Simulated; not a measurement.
# Au2Ag2Te8, r2SCAN: a self-consistent calculation at fixed positions

Program: an electronic-structure code (development build), plane waves with its own PAW datasets. The cell matches entry 9000026 of the Crystallography Open Database, at 1.012 times its volume per atom.

## Input

Lengths are in Å, energies in eV and positions fractional. Keys for the starting density, mixing and convergence are left out.

```yaml
crystal:
  lattice:
    - [8.97561397, 0.0, 0.0]
    - [0.0, 4.49784682, 0.0]
    - [-12.06175936, 0.0, 8.31152897]
  atoms:
    - { symbol: Au, position: [0.0, 0.0, 0.0] }
    - { symbol: Au, position: [0.0, 0.0, 0.5] }
    - { symbol: Ag, position: [0.0, 0.433, 0.25] }
    - { symbol: Ag, position: [0.0, 0.567, 0.75] }
    - { symbol: Te, position: [0.298, 0.031, 0.999] }
    - { symbol: Te, position: [0.702, 0.031, 0.501] }
    - { symbol: Te, position: [0.702, 0.969, 0.001] }
    - { symbol: Te, position: [0.298, 0.969, 0.499] }
    - { symbol: Te, position: [0.277, 0.425, 0.235] }
    - { symbol: Te, position: [0.723, 0.425, 0.265] }
    - { symbol: Te, position: [0.723, 0.575, 0.765] }
    - { symbol: Te, position: [0.277, 0.575, 0.735] }
kpoints:
  mp_grid: { grid: [4, 4, 2], shift: [0.5, 0.0, 0.5] }
magnetization:
  spin_polarized: false
scf:
  occupations: { method: fermi_dirac }
  lower_state_search: "off"
hamiltonian:
  pseudopotentials: { kind: paw }
  xc: r2scan
basis:
  ecutwfc: 500
```

## Result

- Free energy: -97494.2037 eV per cell, -8124.5170 eV per atom (its zero depends on the PAW datasets)
- Energy extrapolated to zero smearing: -97494.1646 eV per cell
- Valence electrons: 204
- k-points at the start of the run: 12
- Spin: not polarised

Electrons near each atom are the smooth valence density's integral over a sphere (radii in Å: Au 1.40, Ag 1.40, Te 1.40). The spheres may overlap, only waves up to 11 Å⁻¹ are summed, and the values aren't ionic charges.

| Atom | Electrons |
|---|---|
| Au 1 | 17.89 |
| Au 2 | 17.89 |
| Ag 3 | 18.10 |
| Ag 4 | 18.10 |
| Te 5 | 14.04 |
| Te 6 | 14.04 |
| Te 7 | 14.04 |
| Te 8 | 14.04 |
| Te 9 | 14.05 |
| Te 10 | 14.05 |
| Te 11 | 14.05 |
| Te 12 | 14.05 |

Long-wave Fourier components of the smooth valence density, as its integral over the cell times exp(-iG·r), in electrons:

| h k l | d, Å | Re | Im |
|---|---|---|---|
| 1 0 -2 | 7.323 | 1.95 | 0.00 |
| 1 0 0 | 5.093 | 40.1 | 0.00 |
| 0 1 0 | 4.498 | 6.12 | 0.00 |
| 2 0 -2 | 4.207 | 0.95 | 0.00 |
| 0 0 2 | 4.156 | -0.38 | 0.00 |
| 1 1 -1 | 3.967 | -1.66 | 0.00 |
| 1 -1 -1 | 3.967 | 1.66 | 0.00 |
| 0 1 1 | 3.956 | -32.5 | 0.00 |
| 0 1 -1 | 3.956 | 32.5 | 0.00 |
| 1 1 -2 | 3.833 | 27.0 | 0.00 |
| 1 -1 -2 | 3.833 | 27.0 | 0.00 |
| 2 0 -4 | 3.662 | -12.2 | 0.00 |
| 1 1 0 | 3.371 | -4.96 | 0.00 |
| 1 -1 0 | 3.371 | -4.96 | 0.00 |

This state isn't known to be the ground state.
